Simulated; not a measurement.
# HgIC6H3, RPBE: a self-consistent calculation at fixed positions

Program: an electronic-structure code (development build), plane waves with its own PAW datasets. The cell is a known structure type with other elements put in, at an estimated volume, with no exact symmetry. It was generated, and needn't be a real material.

## Input

Lengths are in Å, energies in eV and positions fractional. Keys for the starting density, mixing and convergence are left out.

```yaml
crystal:
  lattice:
    - [4.699072, 0.0, 0.0]
    - [2.286895, 4.659689, 0.0]
    - [1.284752, 1.921435, 4.972993]
  atoms:
    - { symbol: Hg, position: [0.0, 0.0, 0.0] }
    - { symbol: I, position: [0.52212, 0.52248, 0.48254] }
    - { symbol: C, position: [0.7799, 0.4264, 0.7348] }
    - { symbol: C, position: [0.5422, 0.89, 0.3179] }
    - { symbol: C, position: [0.5049, 0.1288, 0.6672] }
    - { symbol: H, position: [0.692883, 0.131804, 0.69924] }
    - { symbol: C, position: [0.271, 0.5785, 0.2407] }
    - { symbol: C, position: [0.87, 0.3415, 0.2739] }
    - { symbol: H, position: [0.938767, 0.269294, 0.44834] }
    - { symbol: C, position: [0.1726, 0.6679, 0.7013] }
    - { symbol: H, position: [0.208726, 0.547688, 0.885459] }
kpoints:
  mp_grid: { grid: [4, 4, 4], shift: [0.5, 0.5, 0.0] }
magnetization:
  spin_polarized: false
scf:
  occupations: { method: fermi_dirac }
  lower_state_search: "off"
hamiltonian:
  pseudopotentials: { kind: paw }
  xc: rpbe
basis:
  ecutwfc: 420
```

## Result

- Free energy: -22870.5546 eV per cell, -2079.1413 eV per atom (its zero depends on the PAW datasets)
- Energy extrapolated to zero smearing: -22870.4654 eV per cell
- Valence electrons: 64
- k-points at the start of the run: 32
- Spin: not polarised

Electrons near each atom are the smooth valence density's integral over a sphere (radii in Å: Hg 1.40, I 1.40, C 1.06, H 0.66). The spheres may overlap, only waves up to 11 Å⁻¹ are summed, and the values aren't ionic charges.

| Atom | Electrons |
|---|---|
| Hg 1 | 18.89 |
| I 2 | 17.67 |
| C 3 | 3.90 |
| C 4 | 3.69 |
| C 5 | 4.07 |
| H 6 | 1.19 |
| C 7 | 3.84 |
| C 8 | 4.10 |
| H 9 | 1.15 |
| C 10 | 4.12 |
| H 11 | 1.08 |

Long-wave Fourier components of the smooth valence density, as its integral over the cell times exp(-iG·r), in electrons:

| h k l | d, Å | Re | Im |
|---|---|---|---|
| 0 0 1 | 4.973 | -1.93 | -0.66 |
| 0 1 0 | 4.346 | -1.40 | 0.52 |
| 1 0 0 | 4.210 | 1.40 | 2.37 |
| 0 1 1 | 4.082 | 27.0 | 0.68 |
| 1 1 0 | 3.865 | 26.8 | -2.45 |
| 1 1 1 | 3.831 | -0.05 | 3.35 |
| 1 0 1 | 3.316 | 24.8 | -1.62 |
| 1 0 -1 | 3.120 | 24.4 | -3.56 |
| 0 1 -1 | 2.809 | 18.5 | -1.37 |
| 1 1 -1 | 2.612 | 6.64 | 3.17 |
| 0 1 2 | 2.600 | 4.44 | -0.82 |
| 1 1 2 | 2.580 | 21.5 | -1.67 |
| 1 2 1 | 2.572 | 15.7 | -1.77 |
| 1 -1 0 | 2.567 | 10.3 | 1.94 |

This state isn't known to be the ground state.
